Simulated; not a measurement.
# Ho2Ta2O8, a composed functional: a self-consistent calculation at fixed positions

Program: an electronic-structure code (development build), plane waves with its own PAW datasets. The cell is a known structure type with other elements put in, at an estimated volume. It was generated, and needn't be a real material.

## Input

Lengths are in Å, energies in eV and positions fractional. Keys for the starting density, mixing and convergence are left out.

```yaml
crystal:
  lattice:
    - [-0.49336194, 0.0, 4.92466112]
    - [5.33701761, 0.0, 0.0]
    - [2.42182783, 5.43696975, 2.46233007]
  atoms:
    - { symbol: Ho, position: [0.88264, 0.13264, 0.23472] }
    - { symbol: Ho, position: [0.11736, 0.86736, 0.76528] }
    - { symbol: Ta, position: [0.34936, 0.59936, 0.30128] }
    - { symbol: Ta, position: [0.65064, 0.40064, 0.69872] }
    - { symbol: O, position: [0.49997, 0.29667, 0.43606] }
    - { symbol: O, position: [0.06397, 0.76727, 0.43606] }
    - { symbol: O, position: [0.50003, 0.70333, 0.56394] }
    - { symbol: O, position: [0.93603, 0.23273, 0.56394] }
    - { symbol: O, position: [0.78232, 0.44552, 0.91276] }
    - { symbol: O, position: [0.30492, 0.14172, 0.91276] }
    - { symbol: O, position: [0.21768, 0.55448, 0.08724] }
    - { symbol: O, position: [0.69508, 0.85828, 0.08724] }
kpoints:
  mp_grid: { grid: [4, 4, 4], shift: [0.5, 0.5, 0.5] }
magnetization:
  spin_polarized: false
scf:
  occupations: { method: cold, width: 0.088 }
  lower_state_search: standard
hamiltonian:
  pseudopotentials: { kind: paw }
  xc: { exchange: r2scan, correlation: pbesol }
basis:
  ecutwfc: 500
```

## Result

- Free energy: -47170.6860 eV per cell, -3930.8905 eV per atom (its zero depends on the PAW datasets)
- Energy extrapolated to zero smearing: -47170.6415 eV per cell
- Valence electrons: 116
- k-points at the start of the run: 20
- Spin: not polarised

Electrons near each atom are the smooth valence density's integral over a sphere (radii in Å: Ho 1.40, Ta 1.40, O 0.95). The spheres may overlap, only waves up to 11 Å⁻¹ are summed, and the values aren't ionic charges.

| Atom | Electrons |
|---|---|
| Ho 1 | 18.83 |
| Ho 2 | 18.83 |
| Ta 3 | 12.61 |
| Ta 4 | 12.61 |
| O 5 | 5.88 |
| O 6 | 5.88 |
| O 7 | 5.88 |
| O 8 | 5.88 |
| O 9 | 5.90 |
| O 10 | 5.90 |
| O 11 | 5.90 |
| O 12 | 5.90 |

Long-wave Fourier components of the smooth valence density, as its integral over the cell times exp(-iG·r), in electrons:

| h k l | d, Å | Re | Im |
|---|---|---|---|
| 0 0 1 | 5.437 | -4.40 | 0.00 |
| 0 1 0 | 4.772 | 2.19 | 0.00 |
| 0 1 1 | 4.772 | -2.19 | 0.00 |
| 1 0 0 | 4.486 | 11.7 | 0.00 |
| 1 0 1 | 4.486 | 11.7 | 0.00 |
| 1 -1 1 | 3.117 | 41.6 | 0.00 |
| 1 -1 -1 | 3.117 | -41.6 | 0.00 |
| 0 1 -1 | 2.994 | 11.3 | 0.00 |
| 0 1 2 | 2.994 | -11.3 | 0.00 |
| 1 0 -1 | 2.919 | -2.79 | 0.00 |
| 1 0 2 | 2.919 | -2.79 | 0.00 |
| 1 1 0 | 2.909 | 37.8 | 0.00 |
| 1 1 2 | 2.909 | -37.8 | 0.00 |
| 0 0 2 | 2.719 | -14.2 | 0.00 |

This state isn't known to be the ground state.
